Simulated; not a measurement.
# CdAs2Rh6, r2SCANh: a self-consistent calculation at fixed positions

Program: an electronic-structure code (development build), plane waves with its own PAW datasets. The cell is a known structure type with other elements put in, at an estimated volume. It was generated, and needn't be a real material.

## Input

Lengths are in Å, energies in eV and positions fractional. Keys for the starting density, mixing and convergence are left out.

```yaml
crystal:
  lattice:
    - [5.315543, 0.0, 0.0]
    - [-2.657771, 4.603397, 0.0]
    - [0.0, 0.0, 5.358601]
  atoms:
    - { symbol: Cd, position: [0.0, 0.0, 0.0] }
    - { symbol: As, position: [0.3333, 0.6667, 0.5] }
    - { symbol: As, position: [0.6667, 0.3333, 0.5] }
    - { symbol: Rh, position: [0.6243, 0.0, 0.2913] }
    - { symbol: Rh, position: [0.0, 0.6243, 0.2913] }
    - { symbol: Rh, position: [0.3757, 0.3757, 0.2913] }
    - { symbol: Rh, position: [0.0, 0.3757, 0.7087] }
    - { symbol: Rh, position: [0.3757, 0.0, 0.7087] }
    - { symbol: Rh, position: [0.6243, 0.6243, 0.7087] }
kpoints:
  mp_grid: { grid: [3, 3, 2], shift: [0, 0, 0] }
magnetization:
  spin_polarized: false
scf:
  occupations: { method: methfessel_paxton, width: 0.1871 }
hamiltonian:
  pseudopotentials: { kind: paw }
  xc: r2scanh
basis:
  ecutwfc: 500
```

## Result

The hybrid ran on the mesh above. Its free energy and density were then corrected to a 4×4×4 mesh, by adding the change that an r2SCAN run showed between the two meshes.

- Free energy: -56468.7478 eV per cell, -6274.3053 eV per atom (its zero depends on the PAW datasets)
- Valence electrons: 152
- k-points at the start of the run: 8
- Spin: not polarised

Electrons near each atom are the smooth valence density's integral over a sphere (radii in Å: Cd 1.40, As 1.40, Rh 1.40). The spheres may overlap, only waves up to 11 Å⁻¹ are summed, and the values aren't ionic charges.

| Atom | Electrons |
|---|---|
| Cd 1 | 19.24 |
| As 2 | 18.61 |
| As 3 | 18.61 |
| Rh 4 | 17.29 |
| Rh 5 | 17.29 |
| Rh 6 | 17.29 |
| Rh 7 | 17.29 |
| Rh 8 | 17.29 |
| Rh 9 | 17.29 |

Long-wave Fourier components of the smooth valence density, as its integral over the cell times exp(-iG·r), in electrons:

| h k l | d, Å | Re | Im |
|---|---|---|---|
| 0 0 1 | 5.359 | -31.1 | 0.00 |
| 0 1 0 | 4.603 | -7.45 | 0.00 |
| 1 0 0 | 4.603 | -7.45 | 0.00 |
| 1 -1 0 | 4.603 | -7.47 | 0.00 |
| 0 1 1 | 3.492 | 28.3 | 0.00 |
| 0 1 -1 | 3.492 | 28.3 | 0.00 |
| 1 0 1 | 3.492 | 28.3 | 0.00 |
| 1 0 -1 | 3.492 | 28.3 | 0.00 |
| 1 -1 1 | 3.492 | 28.3 | 0.00 |
| 1 -1 -1 | 3.492 | 28.3 | 0.00 |
| 0 0 2 | 2.679 | -19.4 | 0.00 |
| 1 1 0 | 2.658 | 3.65 | 0.00 |
| 1 -2 0 | 2.658 | 3.65 | 0.00 |
| 2 -1 0 | 2.658 | 3.65 | 0.00 |

This state isn't known to be the ground state.
